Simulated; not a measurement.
# Ge4Cu2Os4, r2SCAN: a self-consistent calculation at fixed positions

Program: an electronic-structure code (development build), plane waves with its own PAW datasets. The cell is a known structure type with other elements put in, then strained and with its atoms displaced. It was generated, and needn't be a real material.

## Input

Lengths are in Å, energies in eV and positions fractional. Keys for the starting density, mixing and convergence are left out.

```yaml
crystal:
  lattice:
    - [5.126022, 0.007343, -0.103385]
    - [0.005856, 4.297037, -0.100509]
    - [-0.140748, -0.171574, 6.627108]
  atoms:
    - { symbol: Ge, position: [0.265009, 0.507839, 0.807575] }
    - { symbol: Ge, position: [0.739447, 0.501282, 0.191608] }
    - { symbol: Cu, position: [0.994086, 0.987385, 0.996295] }
    - { symbol: Cu, position: [0.5072, 0.014305, 0.993062] }
    - { symbol: Os, position: [0.257203, 0.491879, 0.160348] }
    - { symbol: Os, position: [0.749028, 0.516384, 0.835912] }
    - { symbol: Os, position: [0.994723, 0.502846, 0.516998] }
    - { symbol: Os, position: [0.503788, 0.517334, 0.494622] }
    - { symbol: Ge, position: [0.230004, 0.993117, 0.36543] }
    - { symbol: Ge, position: [0.758342, 0.010306, 0.630157] }
kpoints:
  mp_grid: { grid: [4, 4, 3], shift: [0.5, 0.0, 0.5] }
magnetization:
  spin_polarized: false
scf:
  occupations: { method: fermi_dirac, width: 0.0169 }
  lower_state_search: "off"
hamiltonian:
  pseudopotentials: { kind: paw }
  xc: r2scan
basis:
  ecutwfc: 500
```

## Result

- Free energy: -76060.4519 eV per cell, -7606.0452 eV per atom (its zero depends on the PAW datasets)
- Energy extrapolated to zero smearing: -76060.4482 eV per cell
- Valence electrons: 158
- k-points at the start of the run: 24
- Spin: not polarised

Electrons near each atom are the smooth valence density's integral over a sphere (radii in Å: Ge 1.40, Cu 1.40, Os 1.40). The spheres may overlap, only waves up to 11 Å⁻¹ are summed, and the values aren't ionic charges.

| Atom | Electrons |
|---|---|
| Ge 1 | 13.70 |
| Ge 2 | 13.58 |
| Cu 3 | 18.77 |
| Cu 4 | 18.72 |
| Os 5 | 15.28 |
| Os 6 | 15.38 |
| Os 7 | 15.47 |
| Os 8 | 15.49 |
| Ge 9 | 13.21 |
| Ge 10 | 13.31 |

Long-wave Fourier components of the smooth valence density, as its integral over the cell times exp(-iG·r), in electrons:

| h k l | d, Å | Re | Im |
|---|---|---|---|
| 0 0 1 | 6.617 | 14.3 | 2.19 |
| 1 0 0 | 5.123 | -0.46 | 2.27 |
| 0 1 0 | 4.293 | -15.1 | 2.38 |
| 1 0 -1 | 4.134 | 13.5 | -0.58 |
| 1 0 1 | 3.972 | -17.5 | 1.02 |
| 0 1 -1 | 3.685 | 20.7 | -0.82 |
| 0 1 1 | 3.523 | 18.4 | -0.92 |
| 0 0 2 | 3.309 | 24.1 | 0.22 |
| 1 1 0 | 3.292 | 3.86 | 2.36 |
| 1 -1 0 | 3.288 | 3.95 | -0.89 |
| 1 1 -1 | 3.026 | 15.2 | 6.90 |
| 1 -1 1 | 2.958 | -15.7 | -4.04 |
| 1 -1 -1 | 2.932 | 17.6 | 0.76 |
| 1 1 1 | 2.875 | -18.1 | 2.94 |

This state isn't known to be the ground state.
